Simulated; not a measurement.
# MnBi2Te4, a composed functional: a self-consistent calculation at fixed positions

Program: an electronic-structure code (development build), plane waves with its own PAW datasets. The cell is strained, with displaced atoms. It was generated, and needn't be a real material.

## Input

Lengths are in Å, energies in eV and positions fractional. Keys for the starting density, mixing and convergence are left out.

```yaml
crystal:
  lattice:
    - [2.177692, 3.815767, -0.025491]
    - [-2.203641, 3.830748, -0.023463]
    - [0.002266, -2.637775, 13.843111]
  atoms:
    - { symbol: Mn, position: [0.973753, 0.068857, 0.00437] }
    - { symbol: Bi, position: [0.37691, 0.499958, 0.232334] }
    - { symbol: Bi, position: [0.482284, 0.665892, 0.72958] }
    - { symbol: Te, position: [0.194377, 0.11137, 0.407665] }
    - { symbol: Te, position: [0.794687, 0.883834, 0.610126] }
    - { symbol: Te, position: [0.27839, 0.281118, 0.884931] }
    - { symbol: Te, position: [0.672436, 0.710078, 0.116683] }
kpoints:
  mp_grid: { grid: [5, 5, 2], shift: [0.0, 0.0, 0.5] }
magnetization:
  spin_polarized: false
scf:
  occupations: { method: methfessel_paxton, width: 0.0555 }
  lower_state_search: "off"
hamiltonian:
  pseudopotentials: { kind: paw }
  xc: { exchange: { b88: 0.78, slater: 0.22 }, correlation: lda }
basis:
  ecutwfc: 420
```

## Result

- Free energy: -56825.9372 eV per cell, -8117.9910 eV per atom (its zero depends on the PAW datasets)
- Energy extrapolated to zero smearing: -56825.9371 eV per cell
- Valence electrons: 109
- k-points at the start of the run: 25
- Spin: not polarised

Electrons near each atom are the smooth valence density's integral over a sphere (radii in Å: Mn 1.40, Bi 1.40, Te 1.40). The spheres may overlap, only waves up to 11 Å⁻¹ are summed, and the values aren't ionic charges.

| Atom | Electrons |
|---|---|
| Mn 1 | 14.03 |
| Bi 2 | 12.75 |
| Bi 3 | 12.77 |
| Te 4 | 13.96 |
| Te 5 | 14.09 |
| Te 6 | 14.10 |
| Te 7 | 14.21 |

Long-wave Fourier components of the smooth valence density, as its integral over the cell times exp(-iG·r), in electrons:

| h k l | d, Å | Re | Im |
|---|---|---|---|
| 0 0 1 | 13.826 | 12.6 | 0.83 |
| 0 0 2 | 6.913 | 0.30 | -7.67 |
| 0 0 3 | 4.609 | 7.01 | -2.06 |
| 1 1 -1 | 3.811 | 9.89 | 0.85 |
| 0 1 0 | 3.795 | 7.98 | 3.46 |
| 1 0 0 | 3.772 | -5.26 | -6.72 |
| 0 1 -1 | 3.753 | -4.40 | -11.4 |
| 1 1 0 | 3.751 | -3.31 | -7.96 |
| 1 0 -1 | 3.733 | 5.36 | 1.78 |
| 1 1 -2 | 3.602 | -12.3 | -0.40 |
| 0 1 1 | 3.572 | -9.16 | -0.51 |
| 1 0 1 | 3.552 | -2.99 | 0.02 |
| 0 1 -2 | 3.472 | -7.76 | -16.8 |
| 1 0 -2 | 3.457 | -9.73 | 0.03 |

This state isn't known to be the ground state.
